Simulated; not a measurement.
# Ta4As8Mn4, a composed functional: a self-consistent calculation at fixed positions

Program: an electronic-structure code (development build), plane waves with its own PAW datasets. The cell is a known structure type with other elements put in, at an estimated volume. It was generated, and needn't be a real material.

## Input

Lengths are in Å, energies in eV and positions fractional. Keys for the starting density, mixing and convergence are left out.

```yaml
crystal:
  lattice:
    - [5.684634, 0.0, 0.0]
    - [0.0, 3.547842, 0.0]
    - [0.0, 0.0, 12.630722]
  atoms:
    - { symbol: Ta, position: [0.009, 0.25, 0.1711] }
    - { symbol: Ta, position: [0.491, 0.75, 0.6711] }
    - { symbol: Ta, position: [0.509, 0.25, 0.3289] }
    - { symbol: Ta, position: [0.991, 0.75, 0.8289] }
    - { symbol: As, position: [0.1472, 0.25, 0.6907] }
    - { symbol: As, position: [0.3528, 0.75, 0.1907] }
    - { symbol: As, position: [0.6472, 0.25, 0.8093] }
    - { symbol: As, position: [0.8528, 0.75, 0.3093] }
    - { symbol: Mn, position: [0.0213, 0.25, 0.4128] }
    - { symbol: Mn, position: [0.4787, 0.75, 0.9128] }
    - { symbol: Mn, position: [0.5213, 0.25, 0.0872] }
    - { symbol: Mn, position: [0.9787, 0.75, 0.5872] }
    - { symbol: As, position: [0.195, 0.25, 0.9632] }
    - { symbol: As, position: [0.305, 0.75, 0.4632] }
    - { symbol: As, position: [0.695, 0.25, 0.5368] }
    - { symbol: As, position: [0.805, 0.75, 0.0368] }
kpoints:
  mp_grid: { grid: [3, 5, 2], shift: [0.5, 0.5, 0.5] }
magnetization:
  spin_polarized: false
scf:
  occupations: { method: fermi_dirac }
  lower_state_search: "off"
hamiltonian:
  pseudopotentials: { kind: paw }
  xc: { exchange: rpbe, correlation: pbe }
basis:
  ecutwfc: 420
```

## Result

- Free energy: -94293.1514 eV per cell, -5893.3220 eV per atom (its zero depends on the PAW datasets)
- Energy extrapolated to zero smearing: -94292.8613 eV per cell
- Valence electrons: 232
- k-points at the start of the run: 6
- Spin: not polarised

Electrons near each atom are the smooth valence density's integral over a sphere (radii in Å: Ta 1.40, As 1.40, Mn 1.40). The spheres may overlap, only waves up to 11 Å⁻¹ are summed, and the values aren't ionic charges.

| Atom | Electrons |
|---|---|
| Ta 1 | 11.22 |
| Ta 2 | 11.22 |
| Ta 3 | 11.22 |
| Ta 4 | 11.22 |
| As 5 | 14.52 |
| As 6 | 14.52 |
| As 7 | 14.52 |
| As 8 | 14.52 |
| Mn 9 | 14.85 |
| Mn 10 | 14.85 |
| Mn 11 | 14.85 |
| Mn 12 | 14.85 |
| As 13 | 14.34 |
| As 14 | 14.34 |
| As 15 | 14.34 |
| As 16 | 14.34 |

Long-wave Fourier components of the smooth valence density, as its integral over the cell times exp(-iG·r), in electrons:

| h k l | d, Å | Re | Im |
|---|---|---|---|
| 0 0 2 | 6.315 | 9.69 | 0.00 |
| 1 0 1 | 5.184 | -19.6 | 0.00 |
| 1 0 -1 | 5.184 | -19.6 | 0.00 |
| 1 0 2 | 4.225 | -1.59 | 0.00 |
| 1 0 -2 | 4.225 | 1.59 | 0.00 |
| 0 1 1 | 3.416 | 0.59 | 0.00 |
| 0 1 -1 | 3.416 | -0.59 | 0.00 |
| 1 0 3 | 3.383 | 8.32 | 0.00 |
| 1 0 -3 | 3.383 | 8.32 | 0.00 |
| 0 0 4 | 3.158 | -7.83 | 0.00 |
| 1 1 1 | 2.928 | -20.6 | 0.00 |
| 1 1 -1 | 2.928 | -20.6 | 0.00 |
| 1 -1 1 | 2.928 | 20.6 | 0.00 |
| 1 -1 -1 | 2.928 | 20.6 | 0.00 |

This state isn't known to be the ground state.
